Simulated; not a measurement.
# GeAuY, PBE: a self-consistent calculation at fixed positions

Program: an electronic-structure code (development build), plane waves with its own PAW datasets. The cell is a known structure type with other elements put in, at an estimated volume. It was generated, and needn't be a real material.

## Input

Lengths are in Å, energies in eV and positions fractional. Keys for the starting density, mixing and convergence are left out.

```yaml
crystal:
  lattice:
    - [0.0, 3.189282, 3.189282]
    - [3.189282, 0.0, 3.189282]
    - [3.189282, 3.189282, 0.0]
  atoms:
    - { symbol: Ge, position: [0.0, 0.0, 0.0] }
    - { symbol: Au, position: [0.25, 0.25, 0.25] }
    - { symbol: "Y", position: [0.5, 0.5, 0.5] }
kpoints:
  mp_grid: { grid: [5, 5, 5], shift: [0.0, 0.0, 0.0] }
magnetization:
  spin_polarized: false
scf:
  occupations: { method: fermi_dirac }
  lower_state_search: "off"
hamiltonian:
  pseudopotentials: { kind: paw }
  xc: pbe
basis:
  ecutwfc: 420
```

## Result

- Free energy: -21295.1476 eV per cell, -7098.3825 eV per atom (its zero depends on the PAW datasets)
- Energy extrapolated to zero smearing: -21295.1432 eV per cell
- Valence electrons: 44
- k-points at the start of the run: 10
- Spin: not polarised

Electrons near each atom are the smooth valence density's integral over a sphere (radii in Å: Ge 1.40, Au 1.40, Y 1.40). The spheres may overlap, only waves up to 11 Å⁻¹ are summed, and the values aren't ionic charges.

| Atom | Electrons |
|---|---|
| Ge 1 | 12.94 |
| Au 2 | 18.13 |
| Y 3 | 9.07 |

Long-wave Fourier components of the smooth valence density, as the integral over the cell of the density times exp(-iG·r), in electrons:

| h k l | d, Å | Re | Im |
|---|---|---|---|
| 0 0 1 | 3.683 | 4.29 | -13.7 |
| 0 1 0 | 3.683 | 4.29 | -13.7 |
| 1 0 0 | 3.683 | 4.29 | -13.7 |
| 1 1 1 | 3.683 | 4.29 | 13.7 |
| 0 1 1 | 3.189 | 3.32 | 0.00 |
| 1 0 1 | 3.189 | 3.32 | 0.00 |
| 1 1 0 | 3.189 | 3.32 | 0.00 |
| 0 1 -1 | 2.255 | 19.9 | 0.00 |
| 1 0 -1 | 2.255 | 19.9 | 0.00 |
| 1 1 2 | 2.255 | 19.9 | 0.00 |
| 1 2 1 | 2.255 | 19.9 | 0.00 |
| 1 -1 0 | 2.255 | 19.9 | 0.00 |
| 2 1 1 | 2.255 | 19.9 | 0.00 |
| 0 1 2 | 1.923 | 4.41 | 6.44 |

This state isn't known to be the ground state.
